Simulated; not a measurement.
# BeRh3, a composed functional: a self-consistent calculation at fixed positions

Program: an electronic-structure code (development build), plane waves with its own PAW datasets. The cell is a known structure type with other elements put in, at an estimated volume. It was generated, and needn't be a real material.

## Input

Lengths are in Å, energies in eV and positions fractional. Keys for the starting density, mixing and convergence are left out.

```yaml
crystal:
  lattice:
    - [3.671453, 0.0, 0.0]
    - [0.0, 3.671453, 0.0]
    - [0.0, 0.0, 3.671453]
  atoms:
    - { symbol: Be, position: [0.0, 0.0, 0.0] }
    - { symbol: Rh, position: [0.0, 0.5, 0.5], spin: 1.0 }
    - { symbol: Rh, position: [0.5, 0.0, 0.5], spin: 1.0 }
    - { symbol: Rh, position: [0.5, 0.5, 0.0], spin: 1.0 }
kpoints:
  mp_grid: { grid: [5, 5, 5], shift: [0, 0, 0] }
magnetization:
  spin_polarized: true
scf:
  occupations: { method: gaussian, width: 0.2281 }
hamiltonian:
  pseudopotentials: { kind: paw }
  xc:
    exchange: pbe
    correlation: pbe
    exx: { coeff: 0.336, omega: 0.108 }
basis:
  ecutwfc: 420
```

## Result

- Free energy: -19309.6594 eV per cell, -4827.4149 eV per atom (its zero depends on the PAW datasets)
- Energy extrapolated to zero smearing: -19309.6376 eV per cell
- Valence electrons: 53
- k-points at the start of the run: 10
- Spin: collinear, with every site's spin moment under 0.01 μB

Electrons near each atom are the smooth valence density's integral over a sphere (radii in Å: Be 1.31, Rh 1.40). The spheres may overlap, only waves up to 11 Å⁻¹ are summed, and the values aren't ionic charges.

| Atom | Electrons |
|---|---|
| Be 1 | 1.94 |
| Rh 2 | 16.62 |
| Rh 3 | 16.62 |
| Rh 4 | 16.62 |

Long-wave Fourier components of the smooth valence density, as its integral over the cell times exp(-iG·r), in electrons:

| h k l | d, Å | Re | Im |
|---|---|---|---|
| 0 0 1 | 3.671 | -11.5 | 0.00 |
| 0 1 0 | 3.671 | -11.5 | 0.00 |
| 1 0 0 | 3.671 | -11.5 | 0.00 |
| 0 1 1 | 2.596 | -9.05 | 0.00 |
| 0 1 -1 | 2.596 | -9.05 | 0.00 |
| 1 0 1 | 2.596 | -9.05 | 0.00 |
| 1 0 -1 | 2.596 | -9.05 | 0.00 |
| 1 1 0 | 2.596 | -9.05 | 0.00 |
| 1 -1 0 | 2.596 | -9.05 | 0.00 |
| 1 1 1 | 2.120 | 21.8 | 0.00 |
| 1 1 -1 | 2.120 | 21.8 | 0.00 |
| 1 -1 1 | 2.120 | 21.8 | 0.00 |
| 1 -1 -1 | 2.120 | 21.8 | 0.00 |
| 0 0 2 | 1.836 | 17.3 | 0.00 |

This state isn't known to be the ground state.
